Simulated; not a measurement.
# Co2Mn4O8, PBE +U: a self-consistent calculation at fixed positions

Program: an electronic-structure code (development build), plane waves with its own PAW datasets. The cell is a known structure type with other elements put in, at an estimated volume. It was generated, and needn't be a real material.

## Input

Lengths are in Å, energies in eV and positions fractional. Keys for the starting density, mixing and convergence are left out.

```yaml
crystal:
  lattice:
    - [0.0, 4.07573729, 4.07573729]
    - [4.07573729, 0.0, 4.07573729]
    - [4.07573729, 4.07573729, 0.0]
  atoms:
    - { symbol: Co, position: [0.125, 0.125, 0.125], spin: 3.0 }
    - { symbol: Co, position: [0.875, 0.875, 0.875], spin: 3.0 }
    - { symbol: Mn, position: [0.5, 0.5, 0.5], spin: 4.5 }
    - { symbol: Mn, position: [0.0, 0.5, 0.5], spin: 4.5 }
    - { symbol: Mn, position: [0.5, 0.5, 0.0], spin: 4.5 }
    - { symbol: Mn, position: [0.5, 0.0, 0.5], spin: 4.5 }
    - { symbol: O, position: [0.26116, 0.26116, 0.26116] }
    - { symbol: O, position: [0.28348, 0.73884, 0.73884] }
    - { symbol: O, position: [0.26116, 0.26116, 0.71652] }
    - { symbol: O, position: [0.73884, 0.28348, 0.73884] }
    - { symbol: O, position: [0.71652, 0.26116, 0.26116] }
    - { symbol: O, position: [0.73884, 0.73884, 0.73884] }
    - { symbol: O, position: [0.26116, 0.71652, 0.26116] }
    - { symbol: O, position: [0.73884, 0.73884, 0.28348] }
kpoints:
  mp_grid: { grid: [4, 4, 4], shift: [0.0, 0.0, 0.0] }
magnetization:
  spin_polarized: true
scf:
  occupations: { method: tetrahedron }
hamiltonian:
  pseudopotentials: { kind: paw }
  xc: pbe
  hubbard:
    projectors: all-electron-ortho-atomic
    sites:
      - { species: Co, l: d, u_eff: 5.31 }
      - { species: Mn, l: d, u_eff: 5.52 }
basis:
  ecutwfc: 420
```

## Result

- Free energy: -30372.3596 eV per cell, -2169.4543 eV per atom (its zero depends on the PAW datasets)
- Valence electrons: 142
- k-points at the start of the run: 36 (the crystal's symmetry wasn't imposed)
- Spin: collinear
- Total spin moment of the cell: about 10.0 μB

Electrons near each atom are the smooth valence density's integral over a sphere (radii in Å: Co 1.39, Mn 1.40, O 0.95). The spheres may overlap, only waves up to 11 Å⁻¹ are summed, and the values aren't ionic charges. The spin moments are the program's own, from other spheres that don't overlap.

| Atom | Electrons | Spin moment, μB |
|---|---|---|
| Co 1 | 17.02 | -2.42 |
| Co 2 | 17.02 | -2.42 |
| Mn 3 | 15.47 | 3.46 |
| Mn 4 | 15.47 | 3.46 |
| Mn 5 | 15.47 | 3.46 |
| Mn 6 | 15.47 | 3.46 |
| O 7 | 5.83 | -0.08 |
| O 8 | 5.83 | -0.08 |
| O 9 | 5.83 | -0.08 |
| O 10 | 5.83 | -0.08 |
| O 11 | 5.83 | -0.08 |
| O 12 | 5.83 | -0.08 |
| O 13 | 5.83 | -0.08 |
| O 14 | 5.83 | -0.08 |

Long-wave Fourier components of the smooth valence density, as its integral over the cell times exp(-iG·r), in electrons:

| h k l | d, Å | Re | Im |
|---|---|---|---|
| 0 0 1 | 4.706 | -8.78 | 0.00 |
| 0 1 0 | 4.706 | -8.78 | 0.00 |
| 1 0 0 | 4.706 | -8.78 | 0.00 |
| 1 1 1 | 4.706 | 8.78 | 0.00 |
| 0 1 -1 | 2.882 | 25.1 | 0.00 |
| 1 0 -1 | 2.882 | 25.1 | 0.00 |
| 1 1 2 | 2.882 | -25.1 | 0.00 |
| 1 2 1 | 2.882 | -25.1 | 0.00 |
| 1 -1 0 | 2.882 | 25.1 | 0.00 |
| 2 1 1 | 2.882 | -25.1 | 0.00 |
| 1 2 2 | 2.458 | -32.6 | 0.00 |
| 2 1 2 | 2.458 | -32.7 | 0.00 |
| 0 1 2 | 2.458 | -32.6 | 0.00 |
| 0 2 1 | 2.458 | -32.7 | 0.00 |

This state isn't known to be the ground state.
